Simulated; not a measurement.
# Nb4O5FK, PBE: a self-consistent calculation at fixed positions

Program: an electronic-structure code (development build), plane waves with its own PAW datasets. The cell matches entry 1520792 of the Crystallography Open Database, at 1.026 times its volume per atom.

## Input

Lengths are in Å, energies in eV and positions fractional. Keys for the starting density, mixing and convergence are left out.

```yaml
crystal:
  lattice:
    - [4.191165, 0.0, 0.0]
    - [0.0, 4.191165, 0.0]
    - [0.0, 0.0, 8.449914]
  atoms:
    - { symbol: Nb, position: [0.5, 0.0, 0.0] }
    - { symbol: Nb, position: [0.0, 0.5, 0.0] }
    - { symbol: O, position: [0.0, 0.0, 0.0] }
    - { symbol: Nb, position: [0.5, 0.5, 0.2396] }
    - { symbol: Nb, position: [0.5, 0.5, 0.7604] }
    - { symbol: F, position: [0.5, 0.5, 0.5] }
    - { symbol: O, position: [0.0, 0.5, 0.252] }
    - { symbol: O, position: [0.5, 0.0, 0.252] }
    - { symbol: O, position: [0.0, 0.5, 0.748] }
    - { symbol: O, position: [0.5, 0.0, 0.748] }
    - { symbol: K, position: [0.0, 0.0, 0.5] }
kpoints:
  mp_grid: { grid: [4, 4, 2], shift: [0.5, 0.5, 0.5] }
magnetization:
  spin_polarized: false
scf:
  occupations: { method: fermi_dirac }
  lower_state_search: "off"
hamiltonian:
  pseudopotentials: { kind: paw }
  xc: pbe
basis:
  ecutwfc: 420
```

## Result

- Free energy: -23402.9104 eV per cell, -2127.5373 eV per atom (its zero depends on the PAW datasets)
- Energy extrapolated to zero smearing: -23402.8809 eV per cell
- Valence electrons: 98
- k-points at the start of the run: 3
- Spin: not polarised

Electrons near each atom are the smooth valence density's integral over a sphere (radii in Å: Nb 1.40, O 0.95, F 0.96, K 1.40). The spheres may overlap, only waves up to 11 Å⁻¹ are summed, and the values aren't ionic charges.

| Atom | Electrons |
|---|---|
| Nb 1 | 11.72 |
| Nb 2 | 11.72 |
| O 3 | 5.81 |
| Nb 4 | 11.55 |
| Nb 5 | 11.55 |
| F 6 | 6.72 |
| O 7 | 5.72 |
| O 8 | 5.72 |
| O 9 | 5.72 |
| O 10 | 5.72 |
| K 11 | 7.84 |

Long-wave Fourier components of the smooth valence density, as the integral over the cell of the density times exp(-iG·r), in electrons:

| h k l | d, Å | Re | Im |
|---|---|---|---|
| 0 0 1 | 8.450 | 15.8 | 0.00 |
| 0 0 2 | 4.225 | -2.52 | 0.00 |
| 0 1 0 | 4.191 | -12.7 | 0.00 |
| 1 0 0 | 4.191 | -12.7 | 0.00 |
| 0 1 1 | 3.755 | 3.49 | 0.00 |
| 0 1 -1 | 3.755 | 3.49 | 0.00 |
| 1 0 1 | 3.755 | 3.49 | 0.00 |
| 1 0 -1 | 3.755 | 3.49 | 0.00 |
| 0 1 2 | 2.975 | 16.8 | 0.00 |
| 0 1 -2 | 2.975 | 16.8 | 0.00 |
| 1 0 2 | 2.975 | 16.8 | 0.00 |
| 1 0 -2 | 2.975 | 16.8 | 0.00 |
| 1 1 0 | 2.964 | -2.76 | 0.00 |
| 1 -1 0 | 2.964 | -2.76 | 0.00 |

This state isn't known to be the ground state.
